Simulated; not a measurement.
# Ge3LaCo, PBE +U with spin-orbit coupling: a self-consistent calculation at fixed positions

Program: an electronic-structure code (development build), plane waves with its own PAW datasets. The cell is strained, with displaced atoms. It was generated, and needn't be a real material.

## Input

Lengths are in Å, energies in eV and positions fractional. Keys for the starting density, mixing and convergence are left out.

```yaml
crystal:
  lattice:
    - [-0.027296, 4.439907, -0.067106]
    - [4.33197, -0.027296, -0.095635]
    - [2.260817, 2.282425, -5.19099]
  atoms:
    - { symbol: Ge, position: [0.739172, 0.795284, 0.470179] }
    - { symbol: La, position: [0.299327, 0.445214, 0.30276] }
    - { symbol: Ge, position: [0.645876, 0.125617, 0.85625] }
    - { symbol: Ge, position: [0.11804, 0.60202, 0.788319] }
    - { symbol: Co, position: [0.964261, 0.092648, 0.000702], spin: 3, spin_axis: [0.37034, 0.37388, -0.85033] }
kpoints:
  mp_grid: { grid: [5, 5, 4], shift: [0.0, 0.0, 0.0] }
magnetization:
  noncollinear: true
  spin_orbit: true
scf:
  occupations: { method: cold, width: 0.1118 }
hamiltonian:
  pseudopotentials: { kind: paw_fr }
  xc: pbe
  hubbard:
    projectors: all-electron-ortho-atomic
    sites: [{ species: Co, l: d, u_eff: 2.71 }]
basis:
  ecutwfc: 420
```

## Result

- Free energy: -24265.4322 eV per cell, -4853.0864 eV per atom (its zero depends on the PAW datasets)
- Energy extrapolated to zero smearing: -24265.4322 eV per cell
- Valence electrons: 70
- k-points at the start of the run: 100
- Spin: spinor wavefunctions, with every site's spin moment under 0.01 μB

Electrons near each atom are the smooth valence density's integral over a sphere (radii in Å: Ge 1.40, La 1.40, Co 1.39). The spheres may overlap, only waves up to 11 Å⁻¹ are summed, and the values aren't ionic charges.

| Atom | Electrons |
|---|---|
| Ge 1 | 12.99 |
| La 2 | 8.23 |
| Ge 3 | 13.54 |
| Ge 4 | 13.31 |
| Co 5 | 17.63 |

Eigenvalues of the Hubbard occupation matrices (spin and orbital together):

- Co 5 3d: 0.77 0.77 0.80 0.80 0.83 0.83 0.84 0.84 0.87 0.87

Long-wave Fourier components of the smooth valence density, as the integral over the cell of the density times exp(-iG·r), in electrons:

| h k l | d, Å | Re | Im |
|---|---|---|---|
| 0 0 1 | 5.104 | 11.3 | 11.8 |
| 1 0 1 | 4.116 | 10.2 | 2.34 |
| 0 1 1 | 4.049 | 13.4 | -18.9 |
| 1 0 0 | 4.026 | 12.9 | 9.97 |
| 0 1 0 | 3.924 | 8.46 | -0.45 |
| 1 -1 0 | 3.120 | 1.11 | 18.5 |
| 1 1 1 | 3.078 | 9.19 | 1.51 |
| 1 0 2 | 2.741 | 1.82 | 14.4 |
| 0 1 2 | 2.734 | 21.1 | 0.87 |
| 1 1 2 | 2.699 | -11.3 | -17.9 |
| 1 -1 -1 | 2.674 | -9.62 | 24.9 |
| 1 0 -1 | 2.662 | 11.5 | -5.31 |
| 1 -1 1 | 2.650 | -7.22 | -13.3 |
| 0 1 -1 | 2.620 | 10.1 | -17.5 |

This state isn't known to be the ground state.
